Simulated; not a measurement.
# Fe2C2O6Tl3, PBE: a self-consistent calculation at fixed positions

Program: an electronic-structure code (development build), plane waves with its own PAW datasets. The cell is a stack of two films. It was generated, and needn't be a real material.

## Input

Lengths are in Å, energies in eV and positions fractional. Keys for the starting density, mixing and convergence are left out.

```yaml
crystal:
  lattice:
    - [3.78969, 0.010269, 0.002844]
    - [-1.609384, 3.707002, -0.009989]
    - [0.008337, -0.026384, 11.084296]
  atoms:
    - { symbol: Fe, position: [0.894647, 0.971728, 0.267905] }
    - { symbol: Fe, position: [0.213499, 0.584335, 0.060822] }
    - { symbol: C, position: [0.246713, 0.661468, 0.369679] }
    - { symbol: C, position: [0.559274, 0.289558, 0.163487] }
    - { symbol: O, position: [0.679815, 0.843338, 0.076745] }
    - { symbol: O, position: [0.541106, 0.654501, 0.371781] }
    - { symbol: O, position: [0.136707, 0.733436, 0.252087] }
    - { symbol: O, position: [0.747538, 0.355291, 0.044461] }
    - { symbol: O, position: [0.263903, 0.271389, 0.167439] }
    - { symbol: O, position: [0.670529, 0.205637, 0.283848] }
    - { symbol: Tl, position: [0.177496, 0.980803, 0.545079] }
    - { symbol: Tl, position: [0.674772, 0.487401, 0.72301] }
    - { symbol: Tl, position: [0.167861, 0.983359, 0.901988] }
kpoints:
  mp_grid: { grid: [5, 5, 2], shift: [0.5, 0.5, 0.5] }
magnetization:
  spin_polarized: false
scf:
  occupations: { method: fermi_dirac }
  lower_state_search: "off"
hamiltonian:
  pseudopotentials: { kind: paw }
  xc: pbe
basis:
  ecutwfc: 420
```

## Result

- Free energy: -47178.3297 eV per cell, -3629.1023 eV per atom (its zero depends on the PAW datasets)
- Energy extrapolated to zero smearing: -47178.1950 eV per cell
- Valence electrons: 115
- k-points at the start of the run: 25
- Spin: not polarised

Electrons near each atom are the smooth valence density's integral over a sphere (radii in Å: Fe 1.40, C 1.06, O 0.95, Tl 1.40). The spheres may overlap, only waves up to 11 Å⁻¹ are summed, and the values aren't ionic charges.

| Atom | Electrons |
|---|---|
| Fe 1 | 19.26 |
| Fe 2 | 18.04 |
| C 3 | 5.48 |
| C 4 | 5.91 |
| O 5 | 5.71 |
| O 6 | 6.25 |
| O 7 | 6.09 |
| O 8 | 5.90 |
| O 9 | 6.46 |
| O 10 | 6.11 |
| Tl 11 | 11.31 |
| Tl 12 | 11.34 |
| Tl 13 | 11.39 |

Long-wave Fourier components of the smooth valence density, as its integral over the cell times exp(-iG·r), in electrons:

| h k l | d, Å | Re | Im |
|---|---|---|---|
| 0 0 1 | 11.084 | 16.5 | -29.8 |
| 0 0 2 | 5.542 | -8.45 | -9.66 |
| 0 1 0 | 3.711 | 4.85 | 9.31 |
| 0 0 3 | 3.695 | 11.0 | 2.66 |
| 0 1 -1 | 3.524 | -13.4 | 4.93 |
| 0 1 1 | 3.514 | -5.78 | -7.81 |
| 1 0 0 | 3.480 | 7.95 | -6.98 |
| 1 0 -1 | 3.321 | 0.55 | -0.07 |
| 1 0 1 | 3.320 | 3.81 | -10.7 |
| 1 -1 0 | 3.264 | 6.96 | -7.17 |
| 1 -1 1 | 3.134 | 11.4 | 7.74 |
| 1 -1 -1 | 3.128 | -27.8 | 5.77 |
| 0 1 -2 | 3.091 | 0.86 | -6.39 |
| 0 1 2 | 3.077 | -9.52 | 17.1 |

This state isn't known to be the ground state.
